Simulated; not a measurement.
# SN2H2, PBE: a self-consistent calculation at fixed positions

Program: an electronic-structure code (development build), plane waves with its own PAW datasets. The system is an isolated atom, molecule or cluster in a periodic box.

## Input

Lengths are in Å, energies in eV and positions fractional. Keys for the starting density, mixing and convergence are left out.

```yaml
crystal:
  lattice:
    - [9.763137, 0.0, 0.0]
    - [0.0, 11.700717, 0.0]
    - [0.0, 0.0, 12.001927]
  atoms:
    - { symbol: S, position: [0.542103753, 0.600302949, 0.470578222], spin: 1.0 }
    - { symbol: "N", position: [0.466900024, 0.459155388, 0.448423644] }
    - { symbol: "N", position: [0.487200993, 0.399697051, 0.544811537], spin: 1.0 }
    - { symbol: H, position: [0.512848924, 0.424777769, 0.385288353] }
    - { symbol: H, position: [0.457896247, 0.441742012, 0.614711647] }
kpoints:
  mp_grid: { grid: [1, 1, 1], shift: [0.0, 0.0, 0.0] }
magnetization:
  spin_polarized: true
scf:
  occupations: { method: fermi_dirac }
hamiltonian:
  pseudopotentials: { kind: paw }
  xc: pbe
basis:
  ecutwfc: 420
```

## Result

- Free energy: -1698.2980 eV per cell, -339.6596 eV per atom (its zero depends on the PAW datasets)
- Energy extrapolated to zero smearing: -1698.2752 eV per cell
- Valence electrons: 18
- k-points at the start of the run: 1
- Spin: collinear
- Total spin moment of the cell: about 0.0 μB

Electrons near each atom are the smooth valence density's integral over a sphere (radii in Å: S 1.32, N 1.02, H 0.66). The spheres may overlap, only waves up to 11 Å⁻¹ are summed, and the values aren't ionic charges. The spin moments are the program's own, from other spheres that don't overlap.

| Atom | Electrons | Spin moment, μB |
|---|---|---|
| S 1 | 5.22 | -0.13 |
| N 2 | 5.38 | -0.02 |
| N 3 | 5.19 | 0.13 |
| H 4 | 1.04 | 0.00 |
| H 5 | 0.96 | 0.00 |

Long-wave Fourier components of the smooth valence density, as its integral over the cell times exp(-iG·r), in electrons:

| h k l | d, Å | Re | Im |
|---|---|---|---|
| 0 0 1 | 12.002 | -16.4 | -1.21 |
| 0 1 0 | 11.701 | -14.9 | -1.43 |
| 1 0 0 | 9.763 | -16.6 | -0.07 |
| 0 1 1 | 8.378 | 14.5 | 2.41 |
| 0 1 -1 | 8.378 | 12.5 | 0.10 |
| 1 0 1 | 7.574 | 15.3 | 1.11 |
| 1 0 -1 | 7.574 | 14.9 | -1.02 |
| 1 1 0 | 7.496 | 12.4 | 1.79 |
| 1 -1 0 | 7.496 | 15.0 | -1.33 |
| 1 1 1 | 6.358 | -12.4 | -2.49 |
| 1 1 -1 | 6.358 | -10.3 | -0.64 |
| 1 -1 1 | 6.358 | -12.9 | 0.04 |
| 1 -1 -1 | 6.358 | -14.5 | 2.32 |
| 0 0 2 | 6.001 | 12.2 | 1.97 |

This state isn't known to be the ground state.
